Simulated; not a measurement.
# Ag2Sn2Bi, a composed functional: a self-consistent calculation at fixed positions

Program: an electronic-structure code (development build), plane waves with its own PAW datasets. The cell is a known structure type with other elements put in, at an estimated volume. It was generated, and needn't be a real material.

## Input

Lengths are in Å, energies in eV and positions fractional. Keys for the starting density, mixing and convergence are left out.

```yaml
crystal:
  lattice:
    - [0.0, 4.237097, 0.0]
    - [4.237097, 0.0, 0.0]
    - [2.118549, 2.118549, -6.765639]
  atoms:
    - { symbol: Ag, position: [0.25, 0.75, 0.5] }
    - { symbol: Ag, position: [0.75, 0.25, 0.5] }
    - { symbol: Sn, position: [0.344, 0.344, 0.312] }
    - { symbol: Sn, position: [0.656, 0.656, 0.688] }
    - { symbol: Bi, position: [0.0, 0.0, 0.0] }
kpoints:
  mp_grid: { grid: [3, 3, 2], shift: [0, 0, 0] }
magnetization:
  spin_polarized: false
scf:
  occupations: { method: fermi_dirac }
hamiltonian:
  pseudopotentials: { kind: paw }
  xc:
    exchange: pbe
    correlation: pbe
    exx: { coeff: 0.312, omega: 0.31 }
basis:
  ecutwfc: 420
```

## Result

The hybrid ran on the mesh above. Its free energy and density were then corrected to a 5×5×3 mesh, by adding the change that a PBE run showed between the two meshes.

- Free energy: -39644.4336 eV per cell, -7928.8867 eV per atom (its zero depends on the PAW datasets)
- Valence electrons: 81
- k-points at the start of the run: 8
- Spin: not polarised

Electrons near each atom are the smooth valence density's integral over a sphere (radii in Å: Ag 1.40, Sn 1.40, Bi 1.40). The spheres may overlap, only waves up to 11 Å⁻¹ are summed, and the values aren't ionic charges.

| Atom | Electrons |
|---|---|
| Ag 1 | 18.62 |
| Ag 2 | 18.62 |
| Sn 3 | 12.55 |
| Sn 4 | 12.55 |
| Bi 5 | 12.59 |

Long-wave Fourier components of the smooth valence density, as its integral over the cell times exp(-iG·r), in electrons:

| h k l | d, Å | Re | Im |
|---|---|---|---|
| 0 0 1 | 6.766 | -31.1 | 0.00 |
| 0 1 0 | 4.043 | -1.03 | 0.00 |
| 1 0 0 | 4.043 | -1.03 | 0.00 |
| 0 1 1 | 4.043 | -1.04 | 0.00 |
| 1 0 1 | 4.043 | -1.04 | 0.00 |
| 0 0 2 | 3.383 | 23.4 | 0.00 |
| 0 1 2 | 3.088 | 24.4 | 0.00 |
| 0 1 -1 | 3.088 | 24.3 | 0.00 |
| 1 0 2 | 3.088 | 24.4 | 0.00 |
| 1 0 -1 | 3.088 | 24.3 | 0.00 |
| 1 -1 0 | 2.996 | -1.23 | 0.00 |
| 1 1 1 | 2.996 | -1.23 | 0.00 |
| 1 1 0 | 2.740 | 24.9 | 0.00 |
| 1 1 2 | 2.740 | 24.8 | 0.00 |

This state isn't known to be the ground state.
